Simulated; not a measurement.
# F6FeNb, PBE: a self-consistent calculation at fixed positions

Program: an electronic-structure code (development build), plane waves with its own PAW datasets. The cell is strained, with displaced atoms. It was generated, and needn't be a real material.

## Input

Lengths are in Å, energies in eV and positions fractional. Keys for the starting density, mixing and convergence are left out.

```yaml
crystal:
  lattice:
    - [5.449153, 0.046953, 0.031486]
    - [-2.683914, 4.816844, -0.032237]
    - [-2.683773, 1.573481, 4.705393]
  atoms:
    - { symbol: F, position: [0.354487, 0.274299, 0.251987] }
    - { symbol: F, position: [0.769268, 0.845335, 0.265575] }
    - { symbol: F, position: [0.162166, 0.651939, 0.270038] }
    - { symbol: F, position: [0.637269, 0.743236, 0.736187] }
    - { symbol: F, position: [0.261983, 0.153989, 0.755198] }
    - { symbol: F, position: [0.83372, 0.347381, 0.74873] }
    - { symbol: Fe, position: [0.003099, 0.996092, 0.016544] }
    - { symbol: Nb, position: [0.507912, 0.496016, 0.509881] }
kpoints:
  mp_grid: { grid: [4, 4, 4], shift: [0.5, 0.0, 0.5] }
magnetization:
  spin_polarized: false
scf:
  occupations: { method: fermi_dirac }
  lower_state_search: "off"
hamiltonian:
  pseudopotentials: { kind: paw }
  xc: pbe
basis:
  ecutwfc: 420
```

## Result

- Free energy: -13885.2155 eV per cell, -1735.6519 eV per atom (its zero depends on the PAW datasets)
- Energy extrapolated to zero smearing: -13885.1024 eV per cell
- Valence electrons: 71
- k-points at the start of the run: 32
- Spin: not polarised

Electrons near each atom are the smooth valence density's integral over a sphere (radii in Å: F 0.96, Fe 1.40, Nb 1.40). The spheres may overlap, only waves up to 11 Å⁻¹ are summed, and the values aren't ionic charges.

| Atom | Electrons |
|---|---|
| F 1 | 6.71 |
| F 2 | 6.71 |
| F 3 | 6.70 |
| F 4 | 6.71 |
| F 5 | 6.69 |
| F 6 | 6.72 |
| Fe 7 | 15.40 |
| Nb 8 | 11.65 |

Long-wave Fourier components of the smooth valence density, as its integral over the cell times exp(-iG·r), in electrons:

| h k l | d, Å | Re | Im |
|---|---|---|---|
| 0 0 1 | 4.726 | 2.29 | -0.80 |
| 0 1 0 | 4.590 | 2.94 | 0.20 |
| 1 0 0 | 4.541 | 3.12 | 0.02 |
| 1 -1 -1 | 4.455 | 3.39 | 1.41 |
| 0 1 1 | 3.984 | 29.3 | -2.32 |
| 1 0 -1 | 3.953 | 28.6 | 2.22 |
| 1 -1 0 | 3.950 | 29.2 | -1.51 |
| 0 1 -1 | 2.869 | 10.6 | -0.11 |
| 1 0 1 | 2.857 | 10.3 | -3.88 |
| 1 -1 -2 | 2.815 | 9.66 | 3.15 |
| 1 1 0 | 2.797 | 5.40 | 1.03 |
| 1 -2 -1 | 2.756 | 2.71 | -1.49 |
| 2 -1 -1 | 2.724 | 2.87 | 0.71 |
| 1 -1 1 | 2.445 | 5.39 | -2.31 |

This state isn't known to be the ground state.
